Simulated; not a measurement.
# NbO8Si2Cs, PBE: a self-consistent calculation at fixed positions

Program: an electronic-structure code (development build), plane waves with its own PAW datasets. The cell is a known structure type with other elements put in, then strained and with its atoms displaced. It was generated, and needn't be a real material.

## Input

Lengths are in Å, energies in eV and positions fractional. Keys for the starting density, mixing and convergence are left out.

```yaml
crystal:
  lattice:
    - [4.235788, 2.669642, 0.125914]
    - [4.189178, -2.59225, 0.039625]
    - [0.311986, -0.141209, -8.57617]
  atoms:
    - { symbol: Nb, position: [0.999999, 0.995474, 0.501103] }
    - { symbol: O, position: [0.78378, 0.784214, 0.584001] }
    - { symbol: O, position: [0.205169, 0.203582, 0.418867] }
    - { symbol: O, position: [0.683223, 0.672641, 0.85052] }
    - { symbol: O, position: [0.324683, 0.323455, 0.149849] }
    - { symbol: O, position: [0.31446, 0.783659, 0.64958] }
    - { symbol: O, position: [0.219988, 0.684293, 0.349225] }
    - { symbol: O, position: [0.690548, 0.207655, 0.352952] }
    - { symbol: O, position: [0.788472, 0.310758, 0.645584] }
    - { symbol: Si, position: [0.646768, 0.643708, 0.691399] }
    - { symbol: Si, position: [0.354735, 0.353623, 0.310766] }
    - { symbol: Cs, position: [0.998767, 0.00654, 0.000434] }
kpoints:
  mp_grid: { grid: [4, 4, 2], shift: [0.5, 0.5, 0.0] }
magnetization:
  spin_polarized: false
scf:
  occupations: { method: fermi_dirac }
  lower_state_search: "off"
hamiltonian:
  pseudopotentials: { kind: paw }
  xc: pbe
basis:
  ecutwfc: 420
```

## Result

- Free energy: -16036.3045 eV per cell, -1336.3587 eV per atom (its zero depends on the PAW datasets)
- Energy extrapolated to zero smearing: -16036.1292 eV per cell
- Valence electrons: 78
- k-points at the start of the run: 16
- Spin: not polarised

Electrons near each atom are the smooth valence density's integral over a sphere (radii in Å: Nb 1.40, O 0.95, Si 1.40, Cs 1.40). The spheres may overlap, only waves up to 11 Å⁻¹ are summed, and the values aren't ionic charges.

| Atom | Electrons |
|---|---|
| Nb 1 | 12.53 |
| O 2 | 5.99 |
| O 3 | 5.95 |
| O 4 | 5.88 |
| O 5 | 5.86 |
| O 6 | 5.93 |
| O 7 | 5.92 |
| O 8 | 5.93 |
| O 9 | 5.91 |
| Si 10 | 10.23 |
| Si 11 | 9.78 |
| Cs 12 | 6.70 |

Long-wave Fourier components of the smooth valence density, as its integral over the cell times exp(-iG·r), in electrons:

| h k l | d, Å | Re | Im |
|---|---|---|---|
| 0 0 1 | 8.577 | -23.5 | 0.10 |
| 1 0 0 | 4.500 | 8.14 | 0.27 |
| 0 1 0 | 4.424 | 7.94 | 0.10 |
| 0 0 2 | 4.289 | 7.23 | -0.26 |
| 1 1 0 | 4.212 | 14.2 | -0.53 |
| 1 0 -1 | 4.016 | 8.83 | -0.25 |
| 0 1 1 | 3.992 | -22.6 | -0.59 |
| 1 0 1 | 3.954 | -22.3 | 0.04 |
| 0 1 -1 | 3.874 | 8.10 | -0.01 |
| 1 1 1 | 3.807 | 7.30 | -0.06 |
| 1 1 -1 | 3.755 | -25.6 | 0.61 |
| 0 1 2 | 3.137 | 15.5 | -0.22 |
| 1 0 -2 | 3.134 | 12.6 | 0.13 |
| 1 0 2 | 3.075 | 14.9 | 0.49 |

This state isn't known to be the ground state.
